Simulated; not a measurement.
# Tl6Br2O2, PBE0: a self-consistent calculation at fixed positions

Program: an electronic-structure code (development build), plane waves with its own PAW datasets. The cell is a known structure type with other elements put in, then strained and with its atoms displaced. It was generated, and needn't be a real material.

## Input

Lengths are in Å, energies in eV and positions fractional. Keys for the starting density, mixing and convergence are left out.

```yaml
crystal:
  lattice:
    - [3.607447, 6.048444, 0.100143]
    - [-3.71953, 6.113155, 0.009894]
    - [0.080313, 0.056535, 6.379757]
  atoms:
    - { symbol: Tl, position: [0.158067, 0.170012, 0.254357] }
    - { symbol: Tl, position: [0.83598, 0.311235, 0.74203] }
    - { symbol: Tl, position: [0.699149, 0.152543, 0.247881] }
    - { symbol: Tl, position: [0.834376, 0.84343, 0.759465] }
    - { symbol: Tl, position: [0.163592, 0.687693, 0.256092] }
    - { symbol: Tl, position: [0.325611, 0.843156, 0.781914] }
    - { symbol: Br, position: [0.659708, 0.648408, 0.248007] }
    - { symbol: Br, position: [0.341873, 0.323378, 0.749057] }
    - { symbol: O, position: [0.006703, 0.009255, 0.983572] }
    - { symbol: O, position: [0.997102, 0.991669, 0.497298] }
kpoints:
  mp_grid: { grid: [2, 2, 2], shift: [0, 0, 0] }
magnetization:
  spin_polarized: false
scf:
  occupations: { method: fermi_dirac, width: 0.0365 }
hamiltonian:
  pseudopotentials: { kind: paw }
  xc: pbe0
basis:
  ecutwfc: 420
```

## Result

The hybrid ran on the mesh above. Its free energy and density were then corrected to a 3×3×3 mesh, by adding the change that a PBE run showed between the two meshes.

- Free energy: -75373.5734 eV per cell, -7537.3573 eV per atom (its zero depends on the PAW datasets)
- Valence electrons: 104
- k-points at the start of the run: 8
- Spin: not polarised

Electrons near each atom are the smooth valence density's integral over a sphere (radii in Å: Tl 1.40, Br 1.40, O 0.95). The spheres may overlap, only waves up to 11 Å⁻¹ are summed, and the values aren't ionic charges.

| Atom | Electrons |
|---|---|
| Tl 1 | 11.16 |
| Tl 2 | 11.18 |
| Tl 3 | 11.19 |
| Tl 4 | 11.17 |
| Tl 5 | 11.17 |
| Tl 6 | 11.19 |
| Br 7 | 6.03 |
| Br 8 | 6.03 |
| O 9 | 5.59 |
| O 10 | 5.56 |

Long-wave Fourier components of the smooth valence density, as its integral over the cell times exp(-iG·r), in electrons:

| h k l | d, Å | Re | Im |
|---|---|---|---|
| 0 0 1 | 6.378 | 1.72 | 0.29 |
| 0 1 0 | 6.325 | 20.7 | -0.92 |
| 1 0 0 | 6.223 | 19.4 | 0.87 |
| 1 1 0 | 6.079 | 21.2 | -1.10 |
| 1 0 1 | 4.524 | -8.32 | -2.47 |
| 0 1 -1 | 4.519 | 7.62 | 0.15 |
| 0 1 1 | 4.464 | -4.53 | 3.33 |
| 1 1 1 | 4.441 | 5.93 | -2.67 |
| 1 0 -1 | 4.387 | 5.83 | 0.06 |
| 1 1 -1 | 4.361 | -5.33 | -0.69 |
| 1 -1 0 | 3.662 | 2.13 | 1.77 |
| 1 2 0 | 3.574 | 1.87 | 1.17 |
| 2 1 0 | 3.519 | 1.77 | 2.55 |
| 1 -1 1 | 3.211 | 0.26 | 0.41 |

This state isn't known to be the ground state.
